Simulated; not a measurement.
# Mn6P6Li6, PBE: a self-consistent calculation at fixed positions

Program: an electronic-structure code (development build), plane waves with its own PAW datasets. The cell is a slab in vacuum. It was generated, and needn't be a real material.

## Input

Lengths are in Å, energies in eV and positions fractional. Keys for the starting density, mixing and convergence are left out.

```yaml
crystal:
  lattice:
    - [4.056011, 0.0, 0.0]
    - [0.055038, -4.047324, 0.0]
    - [0.0, 0.0, 29.884425]
  atoms:
    - { symbol: Mn, position: [0.009312, 0.060239, 0.175489] }
    - { symbol: Mn, position: [0.994444, 0.978984, 0.37056] }
    - { symbol: Mn, position: [0.008897, 0.975057, 0.565081] }
    - { symbol: Mn, position: [0.44883, 0.481389, 0.169883] }
    - { symbol: Mn, position: [0.466825, 0.510845, 0.373435] }
    - { symbol: Mn, position: [0.485665, 0.43985, 0.567906] }
    - { symbol: P, position: [0.475157, 0.00794, 0.129825] }
    - { symbol: P, position: [0.534204, 0.95967, 0.32082] }
    - { symbol: P, position: [0.478725, 0.970979, 0.526332] }
    - { symbol: P, position: [0.963062, 0.456637, 0.024432] }
    - { symbol: P, position: [0.06248, 0.500939, 0.219409] }
    - { symbol: P, position: [0.015132, 0.51074, 0.42654] }
    - { symbol: Li, position: [0.028675, 0.946133, 0.080349] }
    - { symbol: Li, position: [0.038876, 1.2e-05, 0.265731] }
    - { symbol: Li, position: [0.992274, 0.003831, 0.473092] }
    - { symbol: Li, position: [0.489129, 0.543284, 0.079042] }
    - { symbol: Li, position: [0.517584, 0.520242, 0.275592] }
    - { symbol: Li, position: [0.534039, 0.471839, 0.467825] }
kpoints:
  mp_grid: { grid: [5, 5, 1], shift: [0.5, 0.5, 0.0] }
magnetization:
  spin_polarized: false
scf:
  occupations: { method: fermi_dirac }
  lower_state_search: "off"
hamiltonian:
  pseudopotentials: { kind: paw }
  xc: pbe
basis:
  ecutwfc: 420
```

## Result

- Free energy: -29151.5618 eV per cell, -1619.5312 eV per atom (its zero depends on the PAW datasets)
- Energy extrapolated to zero smearing: -29151.0633 eV per cell
- Valence electrons: 138
- k-points at the start of the run: 13
- Spin: not polarised

Electrons near each atom are the smooth valence density's integral over a sphere (radii in Å: Mn 1.40, P 1.39, Li 1.40). The spheres may overlap, only waves up to 11 Å⁻¹ are summed, and the values aren't ionic charges.

| Atom | Electrons |
|---|---|
| Mn 1 | 14.63 |
| Mn 2 | 14.27 |
| Mn 3 | 14.32 |
| Mn 4 | 14.75 |
| Mn 5 | 14.30 |
| Mn 6 | 14.25 |
| P 7 | 4.78 |
| P 8 | 4.58 |
| P 9 | 4.83 |
| P 10 | 3.95 |
| P 11 | 4.84 |
| P 12 | 4.54 |
| Li 13 | 2.84 |
| Li 14 | 2.89 |
| Li 15 | 2.91 |
| Li 16 | 2.86 |
| Li 17 | 2.93 |
| Li 18 | 2.93 |

Long-wave Fourier components of the smooth valence density, as its integral over the cell times exp(-iG·r), in electrons:

| h k l | d, Å | Re | Im |
|---|---|---|---|
| 0 0 1 | 29.884 | -37.6 | -60.7 |
| 0 0 2 | 14.942 | 9.26 | -20.0 |
| 0 0 3 | 9.961 | -20.7 | 5.71 |
| 0 0 4 | 7.471 | -30.9 | -9.36 |
| 0 0 5 | 5.977 | 38.5 | 54.2 |
| 0 0 6 | 4.981 | 4.42 | -42.5 |
| 0 0 7 | 4.269 | 11.7 | -3.46 |
| 1 0 0 | 4.056 | 0.70 | -9.72 |
| 0 1 0 | 4.047 | -0.17 | -4.38 |
| 1 0 1 | 4.019 | -3.55 | -0.92 |
| 1 0 -1 | 4.019 | 8.52 | 1.70 |
| 0 1 1 | 4.011 | -4.95 | -1.44 |
| 0 1 -1 | 4.011 | -2.75 | -3.32 |
| 1 0 2 | 3.914 | -4.69 | 4.55 |

This state isn't known to be the ground state.
